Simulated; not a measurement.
# Mg4F8, LDA: a self-consistent calculation at fixed positions

Program: an electronic-structure code (development build), plane waves with its own PAW datasets. The cell is a known structure type with other elements put in, at an estimated volume, with no exact symmetry. It was generated, and needn't be a real material.

## Input

Lengths are in Å, energies in eV and positions fractional. Keys for the starting density, mixing and convergence are left out.

```yaml
crystal:
  lattice:
    - [4.68750908, 0.00419751, 9.9e-07]
    - [0.00419751, 4.69080254, 0.00233809]
    - [9.9e-07, 0.00233809, 4.69364596]
  atoms:
    - { symbol: Mg, position: [0.971758, 0.001906, 0.997041] }
    - { symbol: Mg, position: [0.5354, 0.002329, 0.510563] }
    - { symbol: Mg, position: [0.504185, 0.501962, 0.054283] }
    - { symbol: Mg, position: [0.036013, 0.526479, 0.492617] }
    - { symbol: F, position: [0.373114, 0.33956, 0.367991] }
    - { symbol: F, position: [0.140086, 0.645101, 0.837328] }
    - { symbol: F, position: [0.899975, 0.13747, 0.682563] }
    - { symbol: F, position: [0.630638, 0.826678, 0.155099] }
    - { symbol: F, position: [0.657499, 0.653197, 0.685331] }
    - { symbol: F, position: [0.834764, 0.337975, 0.150431] }
    - { symbol: F, position: [0.163838, 0.903402, 0.348229] }
    - { symbol: F, position: [0.373982, 0.144037, 0.821147] }
kpoints:
  mp_grid: { grid: [4, 4, 4], shift: [0.5, 0.0, 0.0] }
magnetization:
  spin_polarized: false
scf:
  occupations: { method: fermi_dirac }
  lower_state_search: "off"
hamiltonian:
  pseudopotentials: { kind: paw }
  xc: lda
basis:
  ecutwfc: 420
```

## Result

- Free energy: -13973.7961 eV per cell, -1164.4830 eV per atom (its zero depends on the PAW datasets)
- Energy extrapolated to zero smearing: -13973.7961 eV per cell
- Valence electrons: 96
- k-points at the start of the run: 32
- Spin: not polarised

Electrons near each atom are the smooth valence density's integral over a sphere (radii in Å: Mg 1.40, F 0.96). The spheres may overlap, only waves up to 11 Å⁻¹ are summed, and the values aren't ionic charges.

| Atom | Electrons |
|---|---|
| Mg 1 | 11.23 |
| Mg 2 | 10.86 |
| Mg 3 | 11.37 |
| Mg 4 | 10.26 |
| F 5 | 6.85 |
| F 6 | 6.81 |
| F 7 | 6.86 |
| F 8 | 6.86 |
| F 9 | 6.79 |
| F 10 | 6.83 |
| F 11 | 6.79 |
| F 12 | 6.80 |

Long-wave Fourier components of the smooth valence density, as its integral over the cell times exp(-iG·r), in electrons:

| h k l | d, Å | Re | Im |
|---|---|---|---|
| 0 0 1 | 4.694 | -0.16 | 0.23 |
| 0 1 0 | 4.691 | 2.15 | 0.10 |
| 1 0 0 | 4.688 | -1.23 | 1.39 |
| 0 1 1 | 3.320 | -1.86 | 3.31 |
| 1 1 0 | 3.319 | 0.74 | 1.67 |
| 1 0 -1 | 3.317 | 0.06 | 0.98 |
| 1 0 1 | 3.317 | 0.60 | 9.16 |
| 0 1 -1 | 3.316 | -0.45 | -2.09 |
| 1 -1 0 | 3.313 | 2.66 | 1.27 |
| 1 1 1 | 2.711 | 17.4 | -7.65 |
| 1 1 -1 | 2.709 | 22.0 | 0.28 |
| 1 -1 -1 | 2.707 | 17.5 | 3.12 |
| 1 -1 1 | 2.706 | 15.5 | -0.32 |
| 0 0 2 | 2.347 | 7.19 | -2.87 |

This state isn't known to be the ground state.
